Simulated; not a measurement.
# EuP2Mn2, PBE: a self-consistent calculation at fixed positions

Program: an electronic-structure code (development build), plane waves with its own PAW datasets. The cell is strained, with displaced atoms. It was generated, and needn't be a real material.

## Input

Lengths are in Å, energies in eV and positions fractional. Keys for the starting density, mixing and convergence are left out.

```yaml
crystal:
  lattice:
    - [2.097435, 3.822669, -0.089151]
    - [-2.138424, 3.846334, -0.086592]
    - [-0.004345, -0.172268, 6.670777]
  atoms:
    - { symbol: Eu, position: [0.014339, 0.970171, 0.003219] }
    - { symbol: P, position: [0.360362, 0.3501, 0.269609] }
    - { symbol: P, position: [0.597019, 0.684062, 0.747978] }
    - { symbol: Mn, position: [0.25161, 0.343478, 0.648968] }
    - { symbol: Mn, position: [0.671692, 0.645485, 0.360594] }
kpoints:
  mp_grid: { grid: [5, 5, 3], shift: [0.0, 0.5, 0.5] }
magnetization:
  spin_polarized: false
scf:
  occupations: { method: fermi_dirac }
  lower_state_search: "off"
hamiltonian:
  pseudopotentials: { kind: paw }
  xc: pbe
basis:
  ecutwfc: 420
```

## Result

- Free energy: -18069.2790 eV per cell, -3613.8558 eV per atom (its zero depends on the PAW datasets)
- Energy extrapolated to zero smearing: -18068.7300 eV per cell
- Valence electrons: 57
- k-points at the start of the run: 38
- Spin: not polarised

Electrons near each atom are the smooth valence density's integral over a sphere (radii in Å: Eu 1.40, P 1.39, Mn 1.40). The spheres may overlap, only waves up to 11 Å⁻¹ are summed, and the values aren't ionic charges.

| Atom | Electrons |
|---|---|
| Eu 1 | 14.69 |
| P 2 | 4.46 |
| P 3 | 4.46 |
| Mn 4 | 14.15 |
| Mn 5 | 14.18 |

Long-wave Fourier components of the smooth valence density, as its integral over the cell times exp(-iG·r), in electrons:

| h k l | d, Å | Re | Im |
|---|---|---|---|
| 0 0 1 | 6.665 | -2.80 | 0.24 |
| 1 1 0 | 3.831 | -4.22 | -3.05 |
| 0 1 0 | 3.724 | -4.98 | 1.95 |
| 1 0 0 | 3.690 | 1.94 | -2.92 |
| 1 1 -1 | 3.393 | 27.4 | 7.61 |
| 0 0 2 | 3.333 | 0.93 | 0.38 |
| 0 1 -1 | 3.282 | 7.77 | 1.54 |
| 1 0 -1 | 3.263 | 0.36 | -3.76 |
| 1 1 1 | 3.253 | 9.96 | -0.46 |
| 0 1 1 | 3.221 | 28.2 | 2.40 |
| 1 0 1 | 3.195 | 26.8 | 2.81 |
| 1 1 -2 | 2.577 | -1.43 | -2.41 |
| 0 1 -2 | 2.511 | 25.6 | 3.42 |
| 1 0 -2 | 2.504 | 26.7 | 5.39 |

This state isn't known to be the ground state.
